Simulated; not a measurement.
# ZnMgC2O6, a composed functional: a self-consistent calculation at fixed positions

Program: an electronic-structure code (development build), plane waves with its own PAW datasets. The cell is a known structure type with other elements put in, at an estimated volume. It was generated, and needn't be a real material.

## Input

Lengths are in Å, energies in eV and positions fractional. Keys for the starting density, mixing and convergence are left out.

```yaml
crystal:
  lattice:
    - [2.321813, 4.021494, 0.0]
    - [-2.321813, 4.021494, 0.0]
    - [0.0, -2.680996, 5.068104]
  atoms:
    - { symbol: Zn, position: [0.0, 0.0, 0.0] }
    - { symbol: Mg, position: [0.5, 0.5, 0.5] }
    - { symbol: C, position: [0.2435, 0.2435, 0.7305] }
    - { symbol: C, position: [0.7565, 0.7565, 0.2695] }
    - { symbol: O, position: [0.7618, 0.7662, 0.8367] }
    - { symbol: O, position: [0.3087, 0.7618, 0.8367] }
    - { symbol: O, position: [0.7662, 0.3087, 0.8367] }
    - { symbol: O, position: [0.2382, 0.2338, 0.1633] }
    - { symbol: O, position: [0.6913, 0.2382, 0.1633] }
    - { symbol: O, position: [0.2338, 0.6913, 0.1633] }
kpoints:
  mp_grid: { grid: [3, 3, 2], shift: [0, 0, 0] }
magnetization:
  spin_polarized: false
scf:
  occupations: { method: fermi_dirac }
hamiltonian:
  pseudopotentials: { kind: paw }
  xc:
    exchange: pbe
    correlation: pbe
    exx: { coeff: 0.133, omega: 0.263 }
basis:
  ecutwfc: 420
```

## Result

The hybrid ran on the mesh above. Its free energy and density were then corrected to a 5×5×4 mesh, by adding the change that a PBE run showed between the two meshes.

- Free energy: -9112.7000 eV per cell, -911.2700 eV per atom (its zero depends on the PAW datasets)
- Valence electrons: 66
- k-points at the start of the run: 10
- Spin: not polarised

Electrons near each atom are the smooth valence density's integral over a sphere (radii in Å: Zn 1.40, Mg 1.40, C 1.06, O 0.95). The spheres may overlap, only waves up to 11 Å⁻¹ are summed, and the values aren't ionic charges.

| Atom | Electrons |
|---|---|
| Zn 1 | 16.26 |
| Mg 2 | 9.50 |
| C 3 | 2.76 |
| C 4 | 2.76 |
| O 5 | 5.60 |
| O 6 | 5.60 |
| O 7 | 5.60 |
| O 8 | 5.60 |
| O 9 | 5.60 |
| O 10 | 5.60 |

Long-wave Fourier components of the smooth valence density, as its integral over the cell times exp(-iG·r), in electrons:

| h k l | d, Å | Re | Im |
|---|---|---|---|
| 0 0 1 | 5.068 | 17.8 | 0.00 |
| 0 1 0 | 3.888 | -0.14 | 0.00 |
| 1 0 0 | 3.888 | -0.14 | 0.00 |
| 1 1 -1 | 3.888 | -0.14 | 0.00 |
| 0 1 -1 | 3.555 | 19.6 | 0.00 |
| 1 0 -1 | 3.555 | 19.6 | 0.00 |
| 1 1 0 | 3.555 | 19.6 | 0.00 |
| 0 1 1 | 2.762 | 9.79 | 0.00 |
| 1 0 1 | 2.762 | 9.79 | 0.00 |
| 1 1 -2 | 2.762 | 9.79 | 0.00 |
| 0 0 2 | 2.534 | 0.09 | 0.00 |
| 0 1 -2 | 2.425 | 9.01 | 0.00 |
| 1 0 -2 | 2.425 | 9.01 | 0.00 |
| 1 1 1 | 2.425 | 9.01 | 0.00 |

This state isn't known to be the ground state.
